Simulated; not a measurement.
# NdS2K, a composed functional: a self-consistent calculation at fixed positions

Program: an electronic-structure code (development build), plane waves with its own PAW datasets. The cell is a known structure type with other elements put in, then strained and with its atoms displaced. It was generated, and needn't be a real material.

## Input

Lengths are in Å, energies in eV and positions fractional. Keys for the starting density, mixing and convergence are left out.

```yaml
crystal:
  lattice:
    - [1.997228, 3.437389, -0.005095]
    - [-1.924848, 3.3956, -0.000345]
    - [-0.033086, -2.283588, 7.458568]
  atoms:
    - { symbol: Nd, position: [0.492118, 0.491048, 0.493433] }
    - { symbol: S, position: [0.219966, 0.226014, 0.69028] }
    - { symbol: S, position: [0.765803, 0.770268, 0.3158] }
    - { symbol: K, position: [0.973299, 0.012032, 0.996432] }
kpoints:
  mp_grid: { grid: [5, 5, 3], shift: [0.5, 0.0, 0.5] }
magnetization:
  spin_polarized: false
scf:
  occupations: { method: fermi_dirac }
  lower_state_search: standard
hamiltonian:
  pseudopotentials: { kind: paw }
  xc: { exchange: r2scan, correlation: pbesol }
basis:
  ecutwfc: 500
```

## Result

- Free energy: -10724.1346 eV per cell, -2681.0336 eV per atom (its zero depends on the PAW datasets)
- Energy extrapolated to zero smearing: -10724.0045 eV per cell
- Valence electrons: 35
- k-points at the start of the run: 38
- Spin: not polarised

Electrons near each atom are the smooth valence density's integral over a sphere (radii in Å: Nd 1.40, S 1.32, K 1.40). The spheres may overlap, only waves up to 11 Å⁻¹ are summed, and the values aren't ionic charges.

| Atom | Electrons |
|---|---|
| Nd 1 | 11.67 |
| S 2 | 5.51 |
| S 3 | 5.57 |
| K 4 | 7.85 |

Long-wave Fourier components of the smooth valence density, as its integral over the cell times exp(-iG·r), in electrons:

| h k l | d, Å | Re | Im |
|---|---|---|---|
| 0 0 1 | 7.457 | -8.30 | -0.22 |
| 0 0 2 | 3.728 | 8.91 | 1.16 |
| 1 0 0 | 3.391 | -1.01 | 0.61 |
| 1 1 -1 | 3.378 | -1.14 | -0.04 |
| 0 1 0 | 3.333 | -0.92 | -0.82 |
| 1 0 -1 | 3.284 | 6.60 | 0.46 |
| 1 1 0 | 3.265 | 6.63 | 0.93 |
| 0 1 -1 | 3.226 | 6.58 | -0.60 |
| 1 0 1 | 2.922 | 15.6 | 1.62 |
| 1 1 -2 | 2.917 | 15.8 | 0.81 |
| 0 1 1 | 2.888 | 15.5 | 0.31 |
| 1 0 -2 | 2.727 | 1.49 | 0.98 |
| 1 1 1 | 2.713 | 1.66 | -0.21 |
| 0 1 -2 | 2.690 | 1.48 | -0.27 |

This state isn't known to be the ground state.
